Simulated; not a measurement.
# Te4In4Br4, PBEsol with spin-orbit coupling: a self-consistent calculation at fixed positions

Program: an electronic-structure code (development build), plane waves with its own PAW datasets. The cell is strained, with displaced atoms. It was generated, and needn't be a real material.

## Input

Lengths are in Å, energies in eV and positions fractional. Keys for the starting density, mixing and convergence are left out.

```yaml
crystal:
  lattice:
    - [7.065671, -0.073147, 0.142062]
    - [-0.075406, 7.419898, 0.088057]
    - [3.491567, 0.051251, 7.392737]
  atoms:
    - { symbol: Te, position: [0.765284, 0.117646, 0.446371] }
    - { symbol: Te, position: [0.719197, 0.628517, 0.066996] }
    - { symbol: Te, position: [0.208272, 0.866768, 0.56742] }
    - { symbol: Te, position: [0.265637, 0.368725, 0.951121] }
    - { symbol: In, position: [0.851963, 0.290323, 0.123103] }
    - { symbol: In, position: [0.648789, 0.789104, 0.391249] }
    - { symbol: In, position: [0.118077, 0.689484, 0.88276] }
    - { symbol: In, position: [0.349714, 0.184203, 0.610645] }
    - { symbol: Br, position: [0.748838, 0.113298, 0.929342] }
    - { symbol: Br, position: [0.727195, 0.602816, 0.571352] }
    - { symbol: Br, position: [0.231928, 0.89926, 0.083062] }
    - { symbol: Br, position: [0.28058, 0.393756, 0.401499] }
kpoints:
  mp_grid: { grid: [3, 3, 3], shift: [0.0, 0.5, 0.5] }
magnetization:
  noncollinear: true
  spin_orbit: true
scf:
  occupations: { method: fermi_dirac }
hamiltonian:
  pseudopotentials: { kind: paw_fr }
  xc: pbesol
basis:
  ecutwfc: 420
```

## Result

- Free energy: -60677.9579 eV per cell, -5056.4965 eV per atom (its zero depends on the PAW datasets)
- Energy extrapolated to zero smearing: -60677.9578 eV per cell
- Valence electrons: 144
- k-points at the start of the run: 14
- Spin: spinor wavefunctions, with every site's spin moment under 0.01 μB

Electrons near each atom are the smooth valence density's integral over a sphere (radii in Å: Te 1.40, In 1.40, Br 1.40). The spheres may overlap, only waves up to 11 Å⁻¹ are summed, and the values aren't ionic charges.

| Atom | Electrons |
|---|---|
| Te 1 | 14.22 |
| Te 2 | 14.22 |
| Te 3 | 14.20 |
| Te 4 | 14.14 |
| In 5 | 11.63 |
| In 6 | 11.72 |
| In 7 | 11.61 |
| In 8 | 11.56 |
| Br 9 | 6.12 |
| Br 10 | 6.23 |
| Br 11 | 6.04 |
| Br 12 | 6.08 |

Long-wave Fourier components of the smooth valence density, as its integral over the cell times exp(-iG·r), in electrons:

| h k l | d, Å | Re | Im |
|---|---|---|---|
| 0 1 0 | 7.417 | 0.73 | 0.52 |
| 0 0 1 | 7.319 | -0.46 | -1.91 |
| 1 0 1 | 6.400 | 46.5 | 1.46 |
| 1 0 0 | 6.326 | 1.31 | 1.58 |
| 0 1 1 | 5.274 | -30.8 | -0.32 |
| 0 1 -1 | 5.148 | -27.8 | -4.09 |
| 1 -1 0 | 4.883 | 0.87 | -2.02 |
| 1 -1 1 | 4.865 | 17.4 | -1.39 |
| 1 1 1 | 4.826 | -18.5 | -0.42 |
| 1 1 0 | 4.746 | -2.40 | 1.89 |
| 1 0 2 | 4.043 | -2.49 | 1.26 |
| 1 0 -1 | 3.987 | -15.0 | -2.93 |
| 0 2 0 | 3.709 | -25.6 | -4.22 |
| 0 0 2 | 3.660 | 44.6 | -3.00 |

This state isn't known to be the ground state.
